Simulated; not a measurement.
# CrO2HAl2Ti2Cu4, PBE +U: a self-consistent calculation at fixed positions

Program: an electronic-structure code (development build), plane waves with its own PAW datasets. The cell is a stack of two films. It was generated, and needn't be a real material.

## Input

Lengths are in Å, energies in eV and positions fractional. Keys for the starting density, mixing and convergence are left out.

```yaml
crystal:
  lattice:
    - [4.585168, 0.036398, 0.000768]
    - [1.525684, -3.345548, -0.036674]
    - [0.0017, 0.113362, 10.061534]
  atoms:
    - { symbol: Cr, position: [0.35912, 0.117139, 0.186391], spin: -0.9 }
    - { symbol: O, position: [0.238621, 0.68083, 0.093124] }
    - { symbol: O, position: [0.703287, 0.931175, 0.049418] }
    - { symbol: H, position: [0.8924, 0.835954, 0.070048] }
    - { symbol: Al, position: [0.182259, 0.762555, 0.381436] }
    - { symbol: Al, position: [0.534473, 0.10325, 0.756012] }
    - { symbol: Ti, position: [0.832328, 0.443734, 0.563038], spin: 0.3 }
    - { symbol: Ti, position: [0.182406, 0.739421, 0.943598], spin: -0.3 }
    - { symbol: Cu, position: [0.541268, 0.076224, 0.473556], spin: -0.3 }
    - { symbol: Cu, position: [0.853893, 0.436041, 0.842899], spin: -0.3 }
    - { symbol: Cu, position: [0.851509, 0.43531, 0.291888], spin: 0.3 }
    - { symbol: Cu, position: [0.195077, 0.747265, 0.66469], spin: -0.3 }
kpoints:
  mp_grid: { grid: [4, 5, 2], shift: [0.5, 0.0, 0.5] }
magnetization:
  spin_polarized: true
scf:
  occupations: { method: fermi_dirac, width: 0.1108 }
hamiltonian:
  pseudopotentials: { kind: paw }
  xc: pbe
  hubbard:
    projectors: atomic
    sites:
      - { species: Cr, l: d, u_eff: 5.02 }
      - { species: Cu, l: d, u_eff: 4.06 }
      - { species: Ti, l: d, u_eff: 1.87 }
basis:
  ecutwfc: 420
```

## Result

- Free energy: -37091.3447 eV per cell, -3090.9454 eV per atom (its zero depends on the PAW datasets)
- Energy extrapolated to zero smearing: -37091.2572 eV per cell
- Valence electrons: 133
- k-points at the start of the run: 20
- Spin: collinear
- Total spin moment of the cell: about -6.1 μB

Electrons near each atom are the smooth valence density's integral over a sphere (radii in Å: Cr 1.40, O 0.95, H 0.66, Al 1.40, Ti 1.40, Cu 1.40). The spheres may overlap, only waves up to 11 Å⁻¹ are summed, and the values aren't ionic charges. The spin moments are the program's own, from other spheres that don't overlap.

| Atom | Electrons | Spin moment, μB |
|---|---|---|
| Cr 1 | 13.46 | -3.21 |
| O 2 | 6.04 | 0.05 |
| O 3 | 6.01 | 0.00 |
| H 4 | 1.64 | 0.00 |
| Al 5 | 2.20 | 0.03 |
| Al 6 | 2.23 | -0.01 |
| Ti 7 | 10.93 | -0.76 |
| Ti 8 | 12.45 | -0.28 |
| Cu 9 | 18.78 | -0.02 |
| Cu 10 | 18.72 | -0.03 |
| Cu 11 | 18.59 | -0.05 |
| Cu 12 | 18.69 | -0.01 |

Long-wave Fourier components of the smooth valence density, as its integral over the cell times exp(-iG·r), in electrons:

| h k l | d, Å | Re | Im |
|---|---|---|---|
| 0 0 1 | 10.060 | -7.46 | 1.82 |
| 0 0 2 | 5.030 | -2.07 | -1.13 |
| 1 0 0 | 4.187 | 9.23 | 5.45 |
| 1 0 1 | 3.878 | 16.8 | 5.35 |
| 1 0 -1 | 3.853 | 5.54 | -22.5 |
| 1 1 0 | 3.376 | -7.53 | -12.2 |
| 0 1 0 | 3.357 | -11.9 | 1.68 |
| 0 0 3 | 3.353 | -8.24 | 14.2 |
| 1 0 2 | 3.233 | -45.7 | 9.92 |
| 1 1 -1 | 3.215 | 8.62 | -24.4 |
| 0 1 -1 | 3.206 | 13.2 | 20.0 |
| 1 0 -2 | 3.203 | 9.44 | -5.94 |
| 1 1 1 | 3.186 | 3.78 | 21.3 |
| 0 1 1 | 3.163 | -24.0 | -0.45 |

This state isn't known to be the ground state.
